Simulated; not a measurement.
# Cd2Tb2F12, PBE: a self-consistent calculation at fixed positions

Program: an electronic-structure code (development build), plane waves with its own PAW datasets. The cell is strained, with displaced atoms. It was generated, and needn't be a real material.

## Input

Lengths are in Å, energies in eV and positions fractional. Keys for the starting density, mixing and convergence are left out.

```yaml
crystal:
  lattice:
    - [5.112256, 0.037014, 0.003721]
    - [0.037014, 5.184748, -0.010262]
    - [0.00552, -0.015221, 7.610725]
  atoms:
    - { symbol: Cd, position: [0.987775, 0.007191, 0.502065] }
    - { symbol: Cd, position: [0.983225, 0.006772, 0.001032] }
    - { symbol: Tb, position: [0.502349, 0.494389, 0.753591] }
    - { symbol: Tb, position: [0.506506, 0.501761, 0.25032] }
    - { symbol: F, position: [0.195415, 0.259172, 0.320698] }
    - { symbol: F, position: [0.742164, 0.213005, 0.827761] }
    - { symbol: F, position: [0.783584, 0.732542, 0.313125] }
    - { symbol: F, position: [0.262401, 0.792187, 0.813937] }
    - { symbol: F, position: [0.783382, 0.728768, 0.680336] }
    - { symbol: F, position: [0.257458, 0.802354, 0.180767] }
    - { symbol: F, position: [0.212813, 0.2696, 0.675666] }
    - { symbol: F, position: [0.73887, 0.203494, 0.18203] }
    - { symbol: F, position: [0.370931, 0.708485, 0.50361] }
    - { symbol: F, position: [0.305537, 0.362226, 0.994572] }
    - { symbol: F, position: [0.645164, 0.313053, 0.501856] }
    - { symbol: F, position: [0.706299, 0.643745, 0.997659] }
kpoints:
  mp_grid: { grid: [4, 4, 3], shift: [0.0, 0.5, 0.0] }
magnetization:
  spin_polarized: false
scf:
  occupations: { method: fermi_dirac }
  lower_state_search: "off"
hamiltonian:
  pseudopotentials: { kind: paw }
  xc: pbe
basis:
  ecutwfc: 420
```

## Result

- Free energy: -46095.1577 eV per cell, -2880.9474 eV per atom (its zero depends on the PAW datasets)
- Energy extrapolated to zero smearing: -46094.3478 eV per cell
- Valence electrons: 162
- k-points at the start of the run: 24
- Spin: not polarised

Electrons near each atom are the smooth valence density's integral over a sphere (radii in Å: Cd 1.40, Tb 1.40, F 0.96). The spheres may overlap, only waves up to 11 Å⁻¹ are summed, and the values aren't ionic charges.

| Atom | Electrons |
|---|---|
| Cd 1 | 18.48 |
| Cd 2 | 18.60 |
| Tb 3 | 17.53 |
| Tb 4 | 17.35 |
| F 5 | 6.70 |
| F 6 | 6.77 |
| F 7 | 6.75 |
| F 8 | 6.71 |
| F 9 | 6.73 |
| F 10 | 6.70 |
| F 11 | 6.73 |
| F 12 | 6.75 |
| F 13 | 6.69 |
| F 14 | 6.70 |
| F 15 | 6.72 |
| F 16 | 6.71 |

Long-wave Fourier components of the smooth valence density, as the integral over the cell of the density times exp(-iG·r), in electrons:

| h k l | d, Å | Re | Im |
|---|---|---|---|
| 0 0 1 | 7.611 | 0.39 | 0.40 |
| 0 1 0 | 5.184 | -4.88 | -1.57 |
| 1 0 0 | 5.112 | -4.57 | 4.70 |
| 0 1 -1 | 4.293 | -0.58 | 1.23 |
| 0 1 1 | 4.277 | 0.26 | -1.44 |
| 1 0 1 | 4.246 | 1.69 | 0.12 |
| 1 0 -1 | 4.241 | -0.21 | 1.80 |
| 0 0 2 | 3.805 | -3.06 | -0.08 |
| 1 1 0 | 3.666 | 59.5 | -1.68 |
| 1 -1 0 | 3.614 | 59.4 | 2.81 |
| 1 1 -1 | 3.305 | 3.57 | 2.37 |
| 1 1 1 | 3.301 | 0.76 | 2.79 |
| 1 -1 1 | 3.270 | -1.60 | -0.10 |
| 1 -1 -1 | 3.260 | -2.05 | -0.25 |

This state isn't known to be the ground state. Spin polarisation was switched off, and a magnetic state may lie much lower.
